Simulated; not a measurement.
# Os2Ga4, PBE: a self-consistent calculation at fixed positions

Program: an electronic-structure code (development build), plane waves with its own PAW datasets. The cell is strained, with displaced atoms. It was generated, and needn't be a real material.

## Input

Lengths are in Å, energies in eV and positions fractional. Keys for the starting density, mixing and convergence are left out.

```yaml
crystal:
  lattice:
    - [-0.019339, 4.774982, -0.022011]
    - [0.026067, -2.4078, 4.44349]
    - [4.19077, 2.370677, 0.004446]
  atoms:
    - { symbol: Os, position: [0.986614, 0.041806, 0.990522] }
    - { symbol: Os, position: [0.301773, 0.52282, 0.440414] }
    - { symbol: Ga, position: [0.677574, 0.964154, 0.616109] }
    - { symbol: Ga, position: [0.290341, 0.981892, 0.380442] }
    - { symbol: Ga, position: [0.607897, 0.486953, 0.811411] }
    - { symbol: Ga, position: [0.948158, 0.515177, 0.124524] }
kpoints:
  mp_grid: { grid: [5, 4, 4], shift: [0.5, 0.0, 0.5] }
magnetization:
  spin_polarized: false
scf:
  occupations: { method: cold, width: 0.0267 }
  lower_state_search: "off"
hamiltonian:
  pseudopotentials: { kind: paw }
  xc: pbe
basis:
  ecutwfc: 420
```

## Result

- Free energy: -37900.9266 eV per cell, -6316.8211 eV per atom (its zero depends on the PAW datasets)
- Energy extrapolated to zero smearing: -37900.9266 eV per cell
- Valence electrons: 84
- k-points at the start of the run: 40
- Spin: not polarised

Electrons near each atom are the smooth valence density's integral over a sphere (radii in Å: Os 1.40, Ga 1.40). The spheres may overlap, only waves up to 11 Å⁻¹ are summed, and the values aren't ionic charges.

| Atom | Electrons |
|---|---|
| Os 1 | 14.92 |
| Os 2 | 14.93 |
| Ga 3 | 12.51 |
| Ga 4 | 12.50 |
| Ga 5 | 12.36 |
| Ga 6 | 12.42 |

Long-wave Fourier components of the smooth valence density, as its integral over the cell times exp(-iG·r), in electrons:

| h k l | d, Å | Re | Im |
|---|---|---|---|
| 0 1 0 | 4.432 | -0.55 | 2.33 |
| 0 0 1 | 4.200 | -3.30 | -1.49 |
| 1 -1 0 | 3.787 | 4.59 | 4.02 |
| 1 -1 1 | 3.755 | 3.38 | 1.80 |
| 1 0 0 | 3.753 | 2.17 | -0.65 |
| 1 0 1 | 3.743 | 3.06 | 2.40 |
| 0 1 1 | 3.060 | -4.44 | -4.05 |
| 0 1 -1 | 3.038 | -6.98 | -7.28 |
| 1 -2 0 | 2.423 | 3.40 | 7.82 |
| 1 -2 1 | 2.409 | -4.12 | 7.82 |
| 1 1 1 | 2.400 | 1.06 | -0.56 |
| 1 1 0 | 2.397 | 2.74 | -3.05 |
| 2 -1 1 | 2.387 | -0.57 | 7.04 |
| 1 -1 -1 | 2.345 | 10.6 | -19.4 |

This state isn't known to be the ground state.
